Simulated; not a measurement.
# Ge2BaAl2, BLYP: a self-consistent calculation at fixed positions

Program: an electronic-structure code (development build), plane waves with its own PAW datasets. The cell is strained, with displaced atoms. It was generated, and needn't be a real material.

## Input

Lengths are in Å, energies in eV and positions fractional. Keys for the starting density, mixing and convergence are left out.

```yaml
crystal:
  lattice:
    - [-0.054572, 4.064307, -0.016017]
    - [4.084431, -0.054572, 0.026993]
    - [1.971544, 2.030612, -6.492473]
  atoms:
    - { symbol: Ge, position: [0.435459, 0.344196, 0.275492] }
    - { symbol: Ge, position: [0.644571, 0.671521, 0.634706] }
    - { symbol: Ba, position: [0.009741, 0.970009, 0.997462] }
    - { symbol: Al, position: [0.765506, 0.219286, 0.51118] }
    - { symbol: Al, position: [0.195612, 0.684023, 0.471642] }
kpoints:
  mp_grid: { grid: [5, 5, 3], shift: [0.0, 0.5, 0.0] }
magnetization:
  spin_polarized: false
scf:
  occupations: { method: fermi_dirac }
  lower_state_search: "off"
hamiltonian:
  pseudopotentials: { kind: paw }
  xc: blyp
basis:
  ecutwfc: 420
```

## Result

- Free energy: -15659.0238 eV per cell, -3131.8048 eV per atom (its zero depends on the PAW datasets)
- Energy extrapolated to zero smearing: -15659.0087 eV per cell
- Valence electrons: 44
- k-points at the start of the run: 38
- Spin: not polarised

Electrons near each atom are the smooth valence density's integral over a sphere (radii in Å: Ge 1.40, Ba 1.40, Al 1.40). The spheres may overlap, only waves up to 11 Å⁻¹ are summed, and the values aren't ionic charges.

| Atom | Electrons |
|---|---|
| Ge 1 | 13.33 |
| Ge 2 | 13.67 |
| Ba 3 | 7.39 |
| Al 4 | 2.76 |
| Al 5 | 2.70 |

Long-wave Fourier components of the smooth valence density, as its integral over the cell times exp(-iG·r), in electrons:

| h k l | d, Å | Re | Im |
|---|---|---|---|
| 0 0 1 | 6.497 | -7.17 | -3.21 |
| 0 1 0 | 3.910 | -6.87 | 1.46 |
| 1 0 1 | 3.886 | -0.59 | -0.53 |
| 0 1 1 | 3.881 | -6.61 | -1.66 |
| 1 0 0 | 3.870 | -11.7 | 4.17 |
| 0 0 2 | 3.249 | -5.67 | -6.68 |
| 0 1 -1 | 2.991 | 21.7 | -5.76 |
| 1 0 2 | 2.975 | 21.9 | 5.87 |
| 1 0 -1 | 2.952 | 18.1 | -9.09 |
| 0 1 2 | 2.952 | 19.6 | 9.98 |
| 1 -1 0 | 2.919 | 19.8 | -4.23 |
| 1 1 1 | 2.842 | 20.4 | -0.29 |
| 1 -1 1 | 2.678 | -9.96 | -1.74 |
| 1 -1 -1 | 2.648 | 1.97 | -0.28 |

This state isn't known to be the ground state.
